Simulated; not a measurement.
# CdAg7, r2SCAN: a self-consistent calculation at fixed positions

Program: an electronic-structure code (development build), plane waves with its own PAW datasets. The cell is a crystal's, with a point defect. It was generated, and needn't be a real material.

## Input

Lengths are in Å, energies in eV and positions fractional. Keys for the starting density, mixing and convergence are left out.

```yaml
crystal:
  lattice:
    - [4.288006, 2.576359, -0.153468]
    - [-2.773192, 5.004664, -0.124156]
    - [2.752475, -0.145027, 5.316009]
  atoms:
    - { symbol: Cd, position: [0.05506, 0.321434, 0.221062] }
    - { symbol: Ag, position: [0.063332, 0.79593, 0.241856] }
    - { symbol: Ag, position: [0.577146, 0.02686, 0.175997] }
    - { symbol: Ag, position: [0.621642, 0.589735, 0.22128] }
    - { symbol: Ag, position: [0.473877, 0.406013, 0.711898] }
    - { symbol: Ag, position: [0.503953, 0.881104, 0.691465] }
    - { symbol: Ag, position: [0.902268, 0.222675, 0.789442] }
    - { symbol: Ag, position: [0.962336, 0.667159, 0.714554] }
kpoints:
  mp_grid: { grid: [4, 4, 4], shift: [0.5, 0.0, 0.5] }
magnetization:
  spin_polarized: false
scf:
  occupations: { method: fermi_dirac, width: 0.0713 }
  lower_state_search: "off"
hamiltonian:
  pseudopotentials: { kind: paw }
  xc: r2scan
basis:
  ecutwfc: 500
```

## Result

- Free energy: -61494.3433 eV per cell, -7686.7929 eV per atom (its zero depends on the PAW datasets)
- Energy extrapolated to zero smearing: -61494.3216 eV per cell
- Valence electrons: 153
- k-points at the start of the run: 32
- Spin: not polarised

Electrons near each atom are the smooth valence density's integral over a sphere (radii in Å: Cd 1.40, Ag 1.40). The spheres may overlap, only waves up to 11 Å⁻¹ are summed, and the values aren't ionic charges.

| Atom | Electrons |
|---|---|
| Cd 1 | 18.77 |
| Ag 2 | 18.10 |
| Ag 3 | 18.08 |
| Ag 4 | 18.22 |
| Ag 5 | 18.05 |
| Ag 6 | 18.08 |
| Ag 7 | 18.12 |
| Ag 8 | 18.09 |

Long-wave Fourier components of the smooth valence density, as its integral over the cell times exp(-iG·r), in electrons:

| h k l | d, Å | Re | Im |
|---|---|---|---|
| 0 1 0 | 5.465 | -7.54 | 6.39 |
| 0 0 1 | 5.351 | 4.90 | -0.98 |
| 1 0 0 | 4.633 | 1.69 | 17.2 |
| 0 1 -1 | 4.553 | -1.73 | -5.03 |
| 1 0 1 | 4.423 | -0.21 | -2.74 |
| 1 1 0 | 3.812 | -9.87 | -4.15 |
| 1 -1 1 | 3.635 | -4.94 | 2.18 |
| 0 1 1 | 3.360 | 9.80 | -13.3 |
| 1 -1 0 | 3.308 | -9.53 | 5.37 |
| 1 1 1 | 3.271 | -5.84 | 4.75 |
| 1 0 -1 | 2.989 | 7.30 | 11.7 |
| 1 1 -1 | 2.962 | 5.64 | -10.9 |
| 1 0 2 | 2.823 | -4.98 | 9.79 |
| 0 2 -1 | 2.790 | 6.93 | 1.63 |

This state isn't known to be the ground state.
